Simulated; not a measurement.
# SbOCo, PBEsol: a self-consistent calculation at fixed positions

Program: an electronic-structure code (development build), plane waves with its own PAW datasets. The cell is a known structure type with other elements put in, then strained and with its atoms displaced. It was generated, and needn't be a real material.

## Input

Lengths are in Å, energies in eV and positions fractional. Keys for the starting density, mixing and convergence are left out.

```yaml
crystal:
  lattice:
    - [0.019214, 2.972081, 2.923531]
    - [2.943759, 0.015693, 2.927053]
    - [2.909812, 2.941655, 0.04964]
  atoms:
    - { symbol: Sb, position: [0.032842, 0.017518, 0.958857] }
    - { symbol: O, position: [0.31773, 0.210754, 0.204781] }
    - { symbol: Co, position: [0.463277, 0.538354, 0.518587] }
kpoints:
  mp_grid: { grid: [5, 5, 5], shift: [0.5, 0.5, 0.0] }
magnetization:
  spin_polarized: false
scf:
  occupations: { method: fermi_dirac, width: 0.0242 }
  lower_state_search: "off"
hamiltonian:
  pseudopotentials: { kind: paw }
  xc: pbesol
basis:
  ecutwfc: 420
```

## Result

- Free energy: -12058.1342 eV per cell, -4019.3781 eV per atom (its zero depends on the PAW datasets)
- Energy extrapolated to zero smearing: -12058.1319 eV per cell
- Valence electrons: 38
- k-points at the start of the run: 63
- Spin: not polarised

Electrons near each atom are the smooth valence density's integral over a sphere (radii in Å: Sb 1.40, O 0.95, Co 1.39). The spheres may overlap, only waves up to 11 Å⁻¹ are summed, and the values aren't ionic charges.

| Atom | Electrons |
|---|---|
| Sb 1 | 12.90 |
| O 2 | 5.44 |
| Co 3 | 16.26 |

Long-wave Fourier components of the smooth valence density, as its integral over the cell times exp(-iG·r), in electrons:

| h k l | d, Å | Re | Im |
|---|---|---|---|
| 1 1 1 | 3.407 | -4.03 | 5.81 |
| 0 1 0 | 3.382 | -2.25 | -2.38 |
| 1 0 0 | 3.376 | -5.40 | -9.32 |
| 0 0 1 | 3.330 | -2.65 | -0.43 |
| 1 0 1 | 2.949 | 16.7 | 2.48 |
| 0 1 1 | 2.917 | 16.3 | -5.29 |
| 1 1 0 | 2.900 | 16.2 | -1.99 |
| 2 1 1 | 2.084 | 18.7 | -1.57 |
| 1 -1 0 | 2.079 | 17.4 | 2.01 |
| 1 2 1 | 2.076 | 18.1 | -3.54 |
| 1 1 2 | 2.068 | 18.4 | -0.02 |
| 0 1 -1 | 2.051 | 18.5 | -3.50 |
| 1 0 -1 | 2.038 | 16.8 | -1.30 |
| 2 1 2 | 1.782 | -3.65 | -2.33 |

This state isn't known to be the ground state.
